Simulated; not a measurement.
# Cd2Cr4O8, a composed functional: a self-consistent calculation at fixed positions

Program: an electronic-structure code (development build), plane waves with its own PAW datasets. The cell is a known structure type with other elements put in, at an estimated volume. It was generated, and needn't be a real material.

## Input

Lengths are in Å, energies in eV and positions fractional. Keys for the starting density, mixing and convergence are left out.

```yaml
crystal:
  lattice:
    - [0.0, 4.38899684, 4.38899684]
    - [4.38899684, 0.0, 4.38899684]
    - [4.38899684, 4.38899684, 0.0]
  atoms:
    - { symbol: Cd, position: [0.0, 0.0, 0.0] }
    - { symbol: Cd, position: [0.25, 0.25, 0.25] }
    - { symbol: Cr, position: [0.625, 0.625, 0.625] }
    - { symbol: Cr, position: [0.125, 0.625, 0.625] }
    - { symbol: Cr, position: [0.625, 0.625, 0.125] }
    - { symbol: Cr, position: [0.625, 0.125, 0.625] }
    - { symbol: O, position: [0.375, 0.375, 0.375] }
    - { symbol: O, position: [0.375, 0.875, 0.875] }
    - { symbol: O, position: [0.375, 0.375, 0.875] }
    - { symbol: O, position: [0.875, 0.375, 0.875] }
    - { symbol: O, position: [0.875, 0.375, 0.375] }
    - { symbol: O, position: [0.875, 0.875, 0.875] }
    - { symbol: O, position: [0.375, 0.875, 0.375] }
    - { symbol: O, position: [0.875, 0.875, 0.375] }
kpoints:
  mp_grid: { grid: [4, 4, 4], shift: [0.0, 0.0, 0.0] }
magnetization:
  spin_polarized: false
scf:
  occupations: { method: fermi_dirac, width: 0.0249 }
  lower_state_search: "off"
hamiltonian:
  pseudopotentials: { kind: paw }
  xc:
    exchange: { pbe: { weight: 1.0, kappa: 0.666, mu: 0.2279 } }
    correlation: pbe
basis:
  ecutwfc: 420
```

## Result

- Free energy: -34558.8265 eV per cell, -2468.4876 eV per atom (its zero depends on the PAW datasets)
- Energy extrapolated to zero smearing: -34558.8033 eV per cell
- Valence electrons: 144
- k-points at the start of the run: 8
- Spin: not polarised

Electrons near each atom are the smooth valence density's integral over a sphere (radii in Å: Cd 1.40, Cr 1.40, O 0.95). The spheres may overlap, only waves up to 11 Å⁻¹ are summed, and the values aren't ionic charges.

| Atom | Electrons |
|---|---|
| Cd 1 | 19.91 |
| Cd 2 | 19.91 |
| Cr 3 | 13.12 |
| Cr 4 | 13.12 |
| Cr 5 | 13.12 |
| Cr 6 | 13.12 |
| O 7 | 5.65 |
| O 8 | 5.65 |
| O 9 | 5.65 |
| O 10 | 5.65 |
| O 11 | 5.65 |
| O 12 | 5.65 |
| O 13 | 5.65 |
| O 14 | 5.65 |

Long-wave Fourier components of the smooth valence density, as its integral over the cell times exp(-iG·r), in electrons:

| h k l | d, Å | Re | Im |
|---|---|---|---|
| 0 0 1 | 5.068 | 0.38 | -0.38 |
| 0 1 0 | 5.068 | 0.38 | -0.38 |
| 1 0 0 | 5.068 | 0.38 | -0.38 |
| 1 1 1 | 5.068 | 0.38 | 0.38 |
| 0 1 -1 | 3.103 | 27.4 | 0.00 |
| 1 0 -1 | 3.103 | 27.4 | 0.00 |
| 1 1 2 | 3.103 | 27.4 | 0.00 |
| 1 2 1 | 3.103 | 27.4 | 0.00 |
| 1 -1 0 | 3.103 | 27.4 | 0.00 |
| 2 1 1 | 3.103 | 27.4 | 0.00 |
| 0 1 2 | 2.647 | 24.3 | 24.3 |
| 0 2 1 | 2.647 | 24.3 | 24.3 |
| 1 0 2 | 2.647 | 24.3 | 24.3 |
| 1 1 -1 | 2.647 | 24.3 | -24.3 |

This state isn't known to be the ground state.
